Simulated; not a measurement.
# Pd4Ge8, r2SCAN: a self-consistent calculation at fixed positions

Program: an electronic-structure code (development build), plane waves with its own PAW datasets. The cell is a known structure type with other elements put in, at an estimated volume. It was generated, and needn't be a real material.

## Input

Lengths are in Å, energies in eV and positions fractional. Keys for the starting density, mixing and convergence are left out.

```yaml
crystal:
  lattice:
    - [5.818474, 0.0, 0.0]
    - [0.0, 5.818474, 0.0]
    - [0.0, 0.0, 5.818474]
  atoms:
    - { symbol: Pd, position: [0.0, 0.0, 0.0] }
    - { symbol: Pd, position: [0.5, 0.0, 0.5] }
    - { symbol: Pd, position: [0.5, 0.5, 0.0] }
    - { symbol: Pd, position: [0.0, 0.5, 0.5] }
    - { symbol: Ge, position: [0.38, 0.38, 0.38] }
    - { symbol: Ge, position: [0.12, 0.62, 0.88] }
    - { symbol: Ge, position: [0.88, 0.12, 0.62] }
    - { symbol: Ge, position: [0.62, 0.88, 0.12] }
    - { symbol: Ge, position: [0.62, 0.62, 0.62] }
    - { symbol: Ge, position: [0.88, 0.38, 0.12] }
    - { symbol: Ge, position: [0.12, 0.88, 0.38] }
    - { symbol: Ge, position: [0.38, 0.12, 0.88] }
kpoints:
  mp_grid: { grid: [3, 3, 3], shift: [0.0, 0.0, 0.0] }
magnetization:
  spin_polarized: false
scf:
  occupations: { method: fermi_dirac }
  lower_state_search: "off"
hamiltonian:
  pseudopotentials: { kind: paw }
  xc: r2scan
basis:
  ecutwfc: 500
```

## Result

- Free energy: -62365.6611 eV per cell, -5197.1384 eV per atom (its zero depends on the PAW datasets)
- Energy extrapolated to zero smearing: -62365.5813 eV per cell
- Valence electrons: 184
- k-points at the start of the run: 4
- Spin: not polarised

Electrons near each atom are the smooth valence density's integral over a sphere (radii in Å: Pd 1.40, Ge 1.40). The spheres may overlap, only waves up to 11 Å⁻¹ are summed, and the values aren't ionic charges.

| Atom | Electrons |
|---|---|
| Pd 1 | 17.81 |
| Pd 2 | 17.81 |
| Pd 3 | 17.81 |
| Pd 4 | 17.81 |
| Ge 5 | 13.22 |
| Ge 6 | 13.22 |
| Ge 7 | 13.22 |
| Ge 8 | 13.22 |
| Ge 9 | 13.22 |
| Ge 10 | 13.22 |
| Ge 11 | 13.22 |
| Ge 12 | 13.22 |

Long-wave Fourier components of the smooth valence density, as its integral over the cell times exp(-iG·r), in electrons:

| h k l | d, Å | Re | Im |
|---|---|---|---|
| 1 1 1 | 3.359 | 18.8 | 0.00 |
| 1 1 -1 | 3.359 | 18.8 | 0.00 |
| 1 -1 1 | 3.359 | 18.8 | 0.00 |
| 1 -1 -1 | 3.359 | 18.8 | 0.00 |
| 0 0 2 | 2.909 | 50.4 | 0.00 |
| 0 2 0 | 2.909 | 50.4 | 0.00 |
| 2 0 0 | 2.909 | 50.4 | 0.00 |
| 0 2 1 | 2.602 | 48.3 | 0.00 |
| 0 2 -1 | 2.602 | -48.3 | 0.00 |
| 1 0 2 | 2.602 | 48.3 | 0.00 |
| 1 0 -2 | 2.602 | -48.3 | 0.00 |
| 2 1 0 | 2.602 | 48.3 | 0.00 |
| 2 -1 0 | 2.602 | -48.3 | 0.00 |
| 1 1 2 | 2.375 | -33.0 | 0.00 |

This state isn't known to be the ground state.
